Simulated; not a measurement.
# ScF3Co, a composed functional: a self-consistent calculation at fixed positions

Program: an electronic-structure code (development build), plane waves with its own PAW datasets. The cell is a known structure type with other elements put in, at an estimated volume. It was generated, and needn't be a real material.

## Input

Lengths are in Å, energies in eV and positions fractional. Keys for the starting density, mixing and convergence are left out.

```yaml
crystal:
  lattice:
    - [3.753717, 0.0, 0.0]
    - [0.0, 3.753717, 0.0]
    - [0.0, 0.0, 3.753717]
  atoms:
    - { symbol: Sc, position: [0.0, 0.0, 0.0] }
    - { symbol: F, position: [0.0, 0.5, 0.5] }
    - { symbol: F, position: [0.5, 0.0, 0.5] }
    - { symbol: F, position: [0.5, 0.5, 0.0] }
    - { symbol: Co, position: [0.5, 0.5, 0.5], spin: 3.0 }
kpoints:
  mp_grid: { grid: [3, 3, 3], shift: [0, 0, 0] }
magnetization:
  spin_polarized: true
scf:
  occupations: { method: fermi_dirac }
hamiltonian:
  pseudopotentials: { kind: paw }
  xc: { exchange: pbe, correlation: pbe, exx: { coeff: 0.192 } }
basis:
  ecutwfc: 420
```

## Result

The hybrid ran on the mesh above. Its free energy and density were then corrected to a 5×5×5 mesh, by adding the change that a PBE run showed between the two meshes.

- Free energy: -9685.2790 eV per cell, -1937.0558 eV per atom (its zero depends on the PAW datasets)
- Valence electrons: 49
- Spin: collinear
- Total spin moment of the cell: about 0.4 μB

Electrons near each atom are the smooth valence density's integral over a sphere (radii in Å: Sc 1.40, F 0.96, Co 1.39). The spheres may overlap, only waves up to 11 Å⁻¹ are summed, and the values aren't ionic charges. The spin moments are the program's own, from other spheres that don't overlap.

| Atom | Electrons | Spin moment, μB |
|---|---|---|
| Sc 1 | 9.40 | -0.97 |
| F 2 | 6.83 | 0.05 |
| F 3 | 6.83 | 0.04 |
| F 4 | 6.83 | 0.05 |
| Co 5 | 18.18 | 2.10 |

Long-wave Fourier components of the smooth valence density, as its integral over the cell times exp(-iG·r), in electrons:

| h k l | d, Å | Re | Im |
|---|---|---|---|
| 0 0 1 | 3.754 | -12.3 | 0.00 |
| 0 1 0 | 3.754 | -12.4 | 0.00 |
| 1 0 0 | 3.754 | -12.4 | 0.00 |
| 0 1 1 | 2.654 | 12.5 | 0.00 |
| 0 1 -1 | 2.654 | 12.6 | 0.00 |
| 1 0 1 | 2.654 | 12.6 | 0.00 |
| 1 0 -1 | 2.654 | 12.6 | 0.00 |
| 1 1 0 | 2.654 | 12.5 | 0.00 |
| 1 -1 0 | 2.654 | 12.5 | 0.00 |
| 1 1 1 | 2.167 | 7.25 | 0.00 |
| 1 1 -1 | 2.167 | 7.26 | 0.00 |
| 1 -1 1 | 2.167 | 7.26 | 0.00 |
| 1 -1 -1 | 2.167 | 7.25 | 0.00 |
| 0 0 2 | 1.877 | 24.4 | 0.00 |

This state isn't known to be the ground state.
